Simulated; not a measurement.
# YIr3B, PBE: a self-consistent calculation at fixed positions

Program: an electronic-structure code (development build), plane waves with its own PAW datasets. The cell is a known structure type with other elements put in, then strained and with its atoms displaced. It was generated, and needn't be a real material.

## Input

Lengths are in Å, energies in eV and positions fractional. Keys for the starting density, mixing and convergence are left out.

```yaml
crystal:
  lattice:
    - [4.244294, -0.074567, 0.028703]
    - [-0.074567, 4.291852, 0.080733]
    - [0.028703, 0.080733, 4.224045]
  atoms:
    - { symbol: "Y", position: [0.996126, 0.007053, 0.990761] }
    - { symbol: Ir, position: [0.015101, 0.499758, 0.498858] }
    - { symbol: Ir, position: [0.50766, 0.017221, 0.494322] }
    - { symbol: Ir, position: [0.484178, 0.496355, 0.007433] }
    - { symbol: B, position: [0.528704, 0.52258, 0.496016] }
kpoints:
  mp_grid: { grid: [4, 4, 4], shift: [0.5, 0.0, 0.0] }
magnetization:
  spin_polarized: false
scf:
  occupations: { method: fermi_dirac }
  lower_state_search: "off"
hamiltonian:
  pseudopotentials: { kind: paw }
  xc: pbe
basis:
  ecutwfc: 420
```

## Result

- Free energy: -39813.5613 eV per cell, -7962.7123 eV per atom (its zero depends on the PAW datasets)
- Energy extrapolated to zero smearing: -39813.5212 eV per cell
- Valence electrons: 65
- k-points at the start of the run: 32
- Spin: not polarised

Electrons near each atom are the smooth valence density's integral over a sphere (radii in Å: Y 1.40, Ir 1.40, B 1.15). The spheres may overlap, only waves up to 11 Å⁻¹ are summed, and the values aren't ionic charges.

| Atom | Electrons |
|---|---|
| Y 1 | 9.02 |
| Ir 2 | 16.09 |
| Ir 3 | 16.06 |
| Ir 4 | 16.10 |
| B 5 | 3.55 |

Long-wave Fourier components of the smooth valence density, as its integral over the cell times exp(-iG·r), in electrons:

| h k l | d, Å | Re | Im |
|---|---|---|---|
| 0 1 0 | 4.287 | -7.62 | -1.76 |
| 1 0 0 | 4.242 | -7.47 | -1.34 |
| 0 0 1 | 4.221 | -7.53 | -0.78 |
| 1 -1 0 | 3.070 | -3.38 | 1.46 |
| 0 1 1 | 3.067 | -3.39 | 0.98 |
| 1 0 1 | 3.014 | -3.37 | 0.44 |
| 1 0 -1 | 2.971 | -3.28 | -1.74 |
| 1 1 0 | 2.964 | -3.36 | 3.10 |
| 0 1 -1 | 2.952 | -3.29 | -0.10 |
| 1 -1 -1 | 2.503 | 27.2 | 0.48 |
| 1 1 1 | 2.469 | 26.7 | -0.60 |
| 1 -1 1 | 2.463 | 26.6 | 0.80 |
| 1 1 -1 | 2.385 | 25.3 | -0.90 |
| 0 2 0 | 2.144 | 22.9 | -1.56 |

This state isn't known to be the ground state.
